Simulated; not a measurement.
# WRe, PBE: a self-consistent calculation at fixed positions

Program: an electronic-structure code (development build), plane waves with its own PAW datasets. The cell is a known structure type with other elements put in, at an estimated volume. It was generated, and needn't be a real material.

## Input

Lengths are in Å, energies in eV and positions fractional. Keys for the starting density, mixing and convergence are left out.

```yaml
crystal:
  lattice:
    - [0.0, 2.444401, 2.444401]
    - [2.444401, 0.0, 2.444401]
    - [2.444401, 2.444401, 0.0]
  atoms:
    - { symbol: W, position: [0.0, 0.0, 0.0] }
    - { symbol: Re, position: [0.5, 0.5, 0.5] }
kpoints:
  mp_grid: { grid: [6, 6, 6], shift: [0.0, 0.0, 0.0] }
magnetization:
  spin_polarized: false
scf:
  occupations: { method: gaussian, width: 0.2222 }
  lower_state_search: "off"
hamiltonian:
  pseudopotentials: { kind: paw }
  xc: pbe
basis:
  ecutwfc: 420
```

## Result

- Free energy: -21249.1166 eV per cell, -10624.5583 eV per atom (its zero depends on the PAW datasets)
- Energy extrapolated to zero smearing: -21249.0976 eV per cell
- Valence electrons: 29
- k-points at the start of the run: 16
- Spin: not polarised

Electrons near each atom are the smooth valence density's integral over a sphere (radii in Å: W 1.40, Re 1.40). The spheres may overlap, only waves up to 11 Å⁻¹ are summed, and the values aren't ionic charges.

| Atom | Electrons |
|---|---|
| W 1 | 13.31 |
| Re 2 | 14.57 |

Long-wave Fourier components of the smooth valence density, as its integral over the cell times exp(-iG·r), in electrons:

| h k l | d, Å | Re | Im |
|---|---|---|---|
| 0 0 1 | 2.823 | -0.90 | 0.00 |
| 0 1 0 | 2.823 | -0.90 | 0.00 |
| 1 0 0 | 2.823 | -0.90 | 0.00 |
| 1 1 1 | 2.823 | -0.90 | 0.00 |
| 0 1 1 | 2.444 | 12.0 | 0.00 |
| 1 0 1 | 2.444 | 12.0 | 0.00 |
| 1 1 0 | 2.444 | 12.0 | 0.00 |
| 0 1 -1 | 1.728 | 6.10 | 0.00 |
| 1 0 -1 | 1.728 | 6.10 | 0.00 |
| 1 1 2 | 1.728 | 6.10 | 0.00 |
| 1 -1 0 | 1.728 | 6.10 | 0.00 |
| 1 2 1 | 1.728 | 6.10 | 0.00 |
| 2 1 1 | 1.728 | 6.10 | 0.00 |
| 0 1 2 | 1.474 | -0.43 | 0.00 |

This state isn't known to be the ground state.
